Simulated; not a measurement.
# Na2O4Rh2, PBE: a self-consistent calculation at fixed positions

Program: an electronic-structure code (development build), plane waves with its own PAW datasets. The cell is strained, with displaced atoms. It was generated, and needn't be a real material.

## Input

Lengths are in Å, energies in eV and positions fractional. Keys for the starting density, mixing and convergence are left out.

```yaml
crystal:
  lattice:
    - [4.713567, 2.720416, -0.000446]
    - [-1.560314, 2.70158, -0.005018]
    - [1.57501, 0.899331, 5.222514]
  atoms:
    - { symbol: Na, position: [0.040972, 0.987418, 0.985895] }
    - { symbol: Na, position: [0.492726, 0.492631, 0.996949] }
    - { symbol: O, position: [0.25832, 0.505954, 0.725852] }
    - { symbol: O, position: [0.771476, 0.027751, 0.704989] }
    - { symbol: O, position: [0.233486, 0.008383, 0.306567] }
    - { symbol: O, position: [0.748995, 0.497742, 0.29934] }
    - { symbol: Rh, position: [0.002753, 0.505861, 0.508657] }
    - { symbol: Rh, position: [0.494808, 0.043352, 0.493866] }
kpoints:
  mp_grid: { grid: [4, 6, 4], shift: [0.0, 0.0, 0.5] }
magnetization:
  spin_polarized: false
scf:
  occupations: { method: fermi_dirac }
  lower_state_search: "off"
hamiltonian:
  pseudopotentials: { kind: paw }
  xc: pbe
basis:
  ecutwfc: 420
```

## Result

- Free energy: -18046.9153 eV per cell, -2255.8644 eV per atom (its zero depends on the PAW datasets)
- Energy extrapolated to zero smearing: -18046.9139 eV per cell
- Valence electrons: 76
- k-points at the start of the run: 48
- Spin: not polarised

Electrons near each atom are the smooth valence density's integral over a sphere (radii in Å: Na 1.40, O 0.95, Rh 1.40). The spheres may overlap, only waves up to 11 Å⁻¹ are summed, and the values aren't ionic charges.

| Atom | Electrons |
|---|---|
| Na 1 | 8.59 |
| Na 2 | 8.49 |
| O 3 | 5.66 |
| O 4 | 5.64 |
| O 5 | 5.68 |
| O 6 | 5.62 |
| Rh 7 | 16.54 |
| Rh 8 | 16.42 |

Long-wave Fourier components of the smooth valence density, as the integral over the cell of the density times exp(-iG·r), in electrons:

| h k l | d, Å | Re | Im |
|---|---|---|---|
| 0 0 1 | 5.223 | -18.7 | 1.43 |
| 1 0 0 | 5.141 | 0.74 | -3.08 |
| 1 0 1 | 4.469 | -0.11 | -0.36 |
| 1 0 -1 | 3.179 | -0.91 | -3.29 |
| 0 1 0 | 3.120 | -0.49 | -3.26 |
| 1 0 2 | 2.715 | 0.69 | -3.03 |
| 0 1 -1 | 2.682 | -0.48 | 3.24 |
| 2 0 1 | 2.681 | -5.07 | -2.30 |
| 0 1 1 | 2.675 | -0.26 | 2.11 |
| 1 1 0 | 2.668 | -4.48 | 2.07 |
| 1 -1 0 | 2.666 | -5.92 | -5.08 |
| 0 0 2 | 2.611 | 17.3 | 2.67 |
| 2 0 0 | 2.571 | 14.4 | -1.61 |
| 1 -1 1 | 2.561 | 14.7 | 1.59 |

This state isn't known to be the ground state.
